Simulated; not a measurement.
# W4Te8, RPBE: a self-consistent calculation at fixed positions

Program: an electronic-structure code (development build), plane waves with its own PAW datasets. The cell is a slab in vacuum. It was generated, and needn't be a real material.

## Input

Lengths are in Å, energies in eV and positions fractional. Keys for the starting density, mixing and convergence are left out.

```yaml
crystal:
  lattice:
    - [14.728784, 0.0, 0.0]
    - [0.103834, 6.378269, 0.0]
    - [0.0, 0.0, 15.323074]
  atoms:
    - { symbol: W, position: [0.971184, 0.558014, 0.038149] }
    - { symbol: W, position: [0.469495, 0.476463, 0.047554] }
    - { symbol: W, position: [0.955913, 0.91426, 0.16478] }
    - { symbol: W, position: [0.456049, 0.125078, 0.163631] }
    - { symbol: Te, position: [0.038601, 0.304392, 0.192093] }
    - { symbol: Te, position: [0.544936, 0.706999, 0.180788] }
    - { symbol: Te, position: [0.299565, 0.384158, 0.142141] }
    - { symbol: Te, position: [0.807834, 0.627208, 0.129141] }
    - { symbol: Te, position: [0.37142, 0.842589, 0.03959] }
    - { symbol: Te, position: [0.883382, 0.181457, 0.023514] }
    - { symbol: Te, position: [0.116962, 0.817076, 0.084724] }
    - { symbol: Te, position: [0.628827, 0.216418, 0.075311] }
kpoints:
  mp_grid: { grid: [2, 3, 1], shift: [0.0, 0.0, 0.0] }
magnetization:
  spin_polarized: false
scf:
  occupations: { method: fermi_dirac, width: 0.0139 }
  lower_state_search: "off"
hamiltonian:
  pseudopotentials: { kind: paw }
  xc: rpbe
basis:
  ecutwfc: 420
```

## Result

- Free energy: -97488.3802 eV per cell, -8124.0317 eV per atom (its zero depends on the PAW datasets)
- Energy extrapolated to zero smearing: -97488.3698 eV per cell
- Valence electrons: 184
- k-points at the start of the run: 4
- Spin: not polarised

Electrons near each atom are the smooth valence density's integral over a sphere (radii in Å: W 1.40, Te 1.40). The spheres may overlap, only waves up to 11 Å⁻¹ are summed, and the values aren't ionic charges.

| Atom | Electrons |
|---|---|
| W 1 | 12.06 |
| W 2 | 12.10 |
| W 3 | 12.04 |
| W 4 | 11.99 |
| Te 5 | 14.00 |
| Te 6 | 14.02 |
| Te 7 | 13.99 |
| Te 8 | 14.01 |
| Te 9 | 14.04 |
| Te 10 | 14.02 |
| Te 11 | 14.06 |
| Te 12 | 13.98 |

Long-wave Fourier components of the smooth valence density, as its integral over the cell times exp(-iG·r), in electrons:

| h k l | d, Å | Re | Im |
|---|---|---|---|
| 0 0 1 | 15.323 | 131 | -104 |
| 1 0 0 | 14.727 | 2.59 | 0.21 |
| 1 0 1 | 10.618 | -0.64 | 1.33 |
| 1 0 -1 | 10.618 | 3.48 | 1.71 |
| 0 0 2 | 7.662 | 27.7 | -120 |
| 2 0 0 | 7.363 | 47.9 | 25.4 |
| 1 0 2 | 6.797 | -1.02 | 5.71 |
| 1 0 -2 | 6.797 | 2.22 | 1.57 |
| 2 0 1 | 6.637 | 33.9 | -6.02 |
| 2 0 -1 | 6.637 | 23.2 | 53.7 |
| 0 1 0 | 6.378 | -10.6 | -0.75 |
| 0 1 1 | 5.888 | -7.96 | 7.12 |
| 0 1 -1 | 5.888 | -7.43 | -5.50 |
| 1 1 0 | 5.888 | 7.39 | -0.02 |

This state isn't known to be the ground state.
